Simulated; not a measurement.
# Pr2Sb4Pt2, PBE: a self-consistent calculation at fixed positions

Program: an electronic-structure code (development build), plane waves with its own PAW datasets. The cell is a known structure type with other elements put in, at an estimated volume. It was generated, and needn't be a real material.

## Input

Lengths are in Å, energies in eV and positions fractional. Keys for the starting density, mixing and convergence are left out.

```yaml
crystal:
  lattice:
    - [4.290694, 0.0, 0.0]
    - [0.0, 4.290694, 0.0]
    - [0.0, 0.0, 10.516002]
  atoms:
    - { symbol: Pr, position: [0.25, 0.25, 0.2651] }
    - { symbol: Pr, position: [0.75, 0.75, 0.7349] }
    - { symbol: Sb, position: [0.25, 0.25, 0.8148] }
    - { symbol: Sb, position: [0.75, 0.75, 0.1852] }
    - { symbol: Pt, position: [0.75, 0.25, 0.0] }
    - { symbol: Pt, position: [0.25, 0.75, 0.0] }
    - { symbol: Sb, position: [0.75, 0.25, 0.5] }
    - { symbol: Sb, position: [0.25, 0.75, 0.5] }
kpoints:
  mp_grid: { grid: [4, 4, 2], shift: [0.5, 0.5, 0.5] }
magnetization:
  spin_polarized: false
scf:
  occupations: { method: cold, width: 0.0611 }
  lower_state_search: "off"
hamiltonian:
  pseudopotentials: { kind: paw }
  xc: pbe
basis:
  ecutwfc: 420
```

## Result

- Free energy: -64857.7707 eV per cell, -8107.2213 eV per atom (its zero depends on the PAW datasets)
- Energy extrapolated to zero smearing: -64857.7647 eV per cell
- Valence electrons: 122
- k-points at the start of the run: 3
- Spin: not polarised

Electrons near each atom are the smooth valence density's integral over a sphere (radii in Å: Pr 1.40, Sb 1.40, Pt 1.40). The spheres may overlap, only waves up to 11 Å⁻¹ are summed, and the values aren't ionic charges.

| Atom | Electrons |
|---|---|
| Pr 1 | 10.46 |
| Pr 2 | 10.46 |
| Sb 3 | 13.18 |
| Sb 4 | 13.18 |
| Pt 5 | 16.80 |
| Pt 6 | 16.80 |
| Sb 7 | 13.17 |
| Sb 8 | 13.17 |

Long-wave Fourier components of the smooth valence density, as the integral over the cell of the density times exp(-iG·r), in electrons:

| h k l | d, Å | Re | Im |
|---|---|---|---|
| 0 0 1 | 10.516 | 15.0 | 0.00 |
| 0 0 2 | 5.258 | 19.2 | 0.00 |
| 0 1 1 | 3.973 | 4.45 | 0.00 |
| 0 1 -1 | 3.973 | -4.45 | 0.00 |
| 1 0 1 | 3.973 | 4.45 | 0.00 |
| 1 0 -1 | 3.973 | -4.45 | 0.00 |
| 0 0 3 | 3.505 | -10.1 | 0.00 |
| 0 1 2 | 3.324 | 16.4 | 0.00 |
| 0 1 -2 | 3.324 | -16.4 | 0.00 |
| 1 0 2 | 3.324 | 16.4 | 0.00 |
| 1 0 -2 | 3.324 | -16.4 | 0.00 |
| 1 1 0 | 3.034 | 10.8 | 0.00 |
| 1 -1 0 | 3.034 | -10.8 | 0.00 |
| 1 1 1 | 2.915 | -2.05 | 0.00 |

This state isn't known to be the ground state. Spin polarisation was switched off, and a magnetic state may lie much lower.
